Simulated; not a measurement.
# S2TlRu2, a composed functional: a self-consistent calculation at fixed positions

Program: an electronic-structure code (development build), plane waves with its own PAW datasets. The cell is a known structure type with other elements put in, then strained and with its atoms displaced. It was generated, and needn't be a real material.

## Input

Lengths are in Å, energies in eV and positions fractional. Keys for the starting density, mixing and convergence are left out.

```yaml
crystal:
  lattice:
    - [-0.033405, 4.046617, 0.039427]
    - [3.763867, -0.033405, -0.081997]
    - [2.007219, 1.938333, -6.752434]
  atoms:
    - { symbol: S, position: [0.320046, 0.340947, 0.30471] }
    - { symbol: S, position: [0.639953, 0.637775, 0.688836] }
    - { symbol: Tl, position: [0.006612, 0.985698, 0.000449] }
    - { symbol: Ru, position: [0.742336, 0.247145, 0.502214], spin: -2.0 }
    - { symbol: Ru, position: [0.255835, 0.756384, 0.500061], spin: 2.0 }
kpoints:
  mp_grid: { grid: [3, 3, 2], shift: [0, 0, 0] }
magnetization:
  spin_polarized: true
scf:
  occupations: { method: cold, width: 0.1935 }
hamiltonian:
  pseudopotentials: { kind: paw }
  xc:
    exchange: pbe
    correlation: pbe
    exx: { coeff: 0.206, omega: 0.287 }
basis:
  ecutwfc: 420
```

## Result

The hybrid ran on the mesh above. Its free energy and density were then corrected to a 5×5×3 mesh, by adding the change that a PBE run showed between the two meshes.

- Free energy: -25013.4260 eV per cell, -5002.6852 eV per atom (its zero depends on the PAW datasets)
- Valence electrons: 57
- k-points at the start of the run: 10
- Spin: collinear
- Total spin moment of the cell: about 0.4 μB

Electrons near each atom are the smooth valence density's integral over a sphere (radii in Å: S 1.32, Tl 1.40, Ru 1.40). The spheres may overlap, only waves up to 11 Å⁻¹ are summed, and the values aren't ionic charges. The spin moments are the program's own, from other spheres that don't overlap.

| Atom | Electrons | Spin moment, μB |
|---|---|---|
| S 1 | 5.64 | 0.03 |
| S 2 | 5.72 | 0.03 |
| Tl 3 | 11.13 | 0.00 |
| Ru 4 | 15.50 | 0.11 |
| Ru 5 | 15.51 | 0.12 |

Long-wave Fourier components of the smooth valence density, as its integral over the cell times exp(-iG·r), in electrons:

| h k l | d, Å | Re | Im |
|---|---|---|---|
| 0 0 1 | 6.726 | -21.1 | 0.10 |
| 1 0 0 | 3.895 | 3.77 | -0.84 |
| 1 0 1 | 3.854 | 5.15 | -0.99 |
| 0 1 1 | 3.663 | 4.06 | 0.41 |
| 0 1 0 | 3.583 | 4.80 | 0.47 |
| 0 0 2 | 3.363 | 24.3 | -0.54 |
| 1 0 -1 | 3.033 | 13.0 | 0.26 |
| 1 0 2 | 2.975 | 11.1 | 0.46 |
| 0 1 2 | 2.944 | 11.8 | 1.07 |
| 0 1 -1 | 2.823 | 10.1 | 0.79 |
| 1 -1 0 | 2.777 | -7.21 | -0.86 |
| 1 1 1 | 2.732 | -7.16 | 1.47 |
| 1 -1 -1 | 2.609 | 21.0 | -0.42 |
| 1 1 2 | 2.547 | 20.7 | -0.41 |

This state isn't known to be the ground state.
